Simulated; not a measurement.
# Hg3P6I2, PBE: a self-consistent calculation at fixed positions

Program: an electronic-structure code (development build), plane waves with its own PAW datasets. The cell is a crystal's, with a point defect. It was generated, and needn't be a real material.

## Input

Lengths are in Å, energies in eV and positions fractional. Keys for the starting density, mixing and convergence are left out.

```yaml
crystal:
  lattice:
    - [4.207427, 4.841563, 0.167609]
    - [4.186851, -4.823392, -0.033048]
    - [1.181866, -0.156397, -7.708976]
  atoms:
    - { symbol: Hg, position: [0.863708, 0.14555, 0.505708] }
    - { symbol: Hg, position: [0.647846, 0.368948, 0.930398] }
    - { symbol: Hg, position: [0.35444, 0.641924, 0.432589] }
    - { symbol: P, position: [0.183557, 0.108657, 0.67083] }
    - { symbol: P, position: [0.099297, 0.18897, 0.170026] }
    - { symbol: P, position: [0.021696, 0.445769, 0.964863] }
    - { symbol: P, position: [0.444635, 0.042209, 0.464177] }
    - { symbol: P, position: [0.428826, 0.339662, 0.239936] }
    - { symbol: P, position: [0.341018, 0.428017, 0.732995] }
    - { symbol: I, position: [0.626985, 0.862948, 0.940031] }
    - { symbol: I, position: [0.869146, 0.613316, 0.434573] }
kpoints:
  mp_grid: { grid: [3, 3, 3], shift: [0.5, 0.0, 0.0] }
magnetization:
  spin_polarized: false
scf:
  occupations: { method: methfessel_paxton, width: 0.0721 }
  lower_state_search: "off"
hamiltonian:
  pseudopotentials: { kind: paw }
  xc: pbe
total_charge: -1
basis:
  ecutwfc: 420
```

## Result

- Free energy: -60991.7286 eV per cell, -5544.7026 eV per atom (its zero depends on the PAW datasets)
- Energy extrapolated to zero smearing: -60991.7277 eV per cell
- Valence electrons: 125
- k-points at the start of the run: 14
- Spin: not polarised

Electrons near each atom are the smooth valence density's integral over a sphere (radii in Å: Hg 1.40, P 1.39, I 1.40). The spheres may overlap, only waves up to 11 Å⁻¹ are summed, and the values aren't ionic charges.

| Atom | Electrons |
|---|---|
| Hg 1 | 18.58 |
| Hg 2 | 18.65 |
| Hg 3 | 18.61 |
| P 4 | 4.47 |
| P 5 | 4.37 |
| P 6 | 4.38 |
| P 7 | 4.40 |
| P 8 | 4.41 |
| P 9 | 4.43 |
| I 10 | 15.10 |
| I 11 | 15.12 |

Long-wave Fourier components of the smooth valence density, as its integral over the cell times exp(-iG·r), in electrons:

| h k l | d, Å | Re | Im |
|---|---|---|---|
| 0 0 1 | 7.722 | -18.3 | 0.41 |
| 1 0 0 | 6.335 | -10.7 | 22.4 |
| 0 1 0 | 6.271 | -14.8 | -5.60 |
| 0 1 1 | 5.209 | 8.86 | -2.95 |
| 1 0 1 | 5.092 | -30.1 | 7.36 |
| 1 -1 0 | 4.829 | -3.57 | 15.7 |
| 1 0 -1 | 4.724 | -12.1 | 17.9 |
| 0 1 -1 | 4.587 | -7.61 | -14.3 |
| 1 -1 -1 | 4.173 | 3.76 | -15.9 |
| 1 1 0 | 4.159 | 14.2 | -5.04 |
| 1 -1 1 | 4.021 | 5.95 | -14.0 |
| 1 1 1 | 3.889 | -14.5 | 0.26 |
| 0 0 2 | 3.861 | 47.9 | 35.6 |
| 0 1 2 | 3.496 | -17.3 | -12.6 |

This state isn't known to be the ground state.
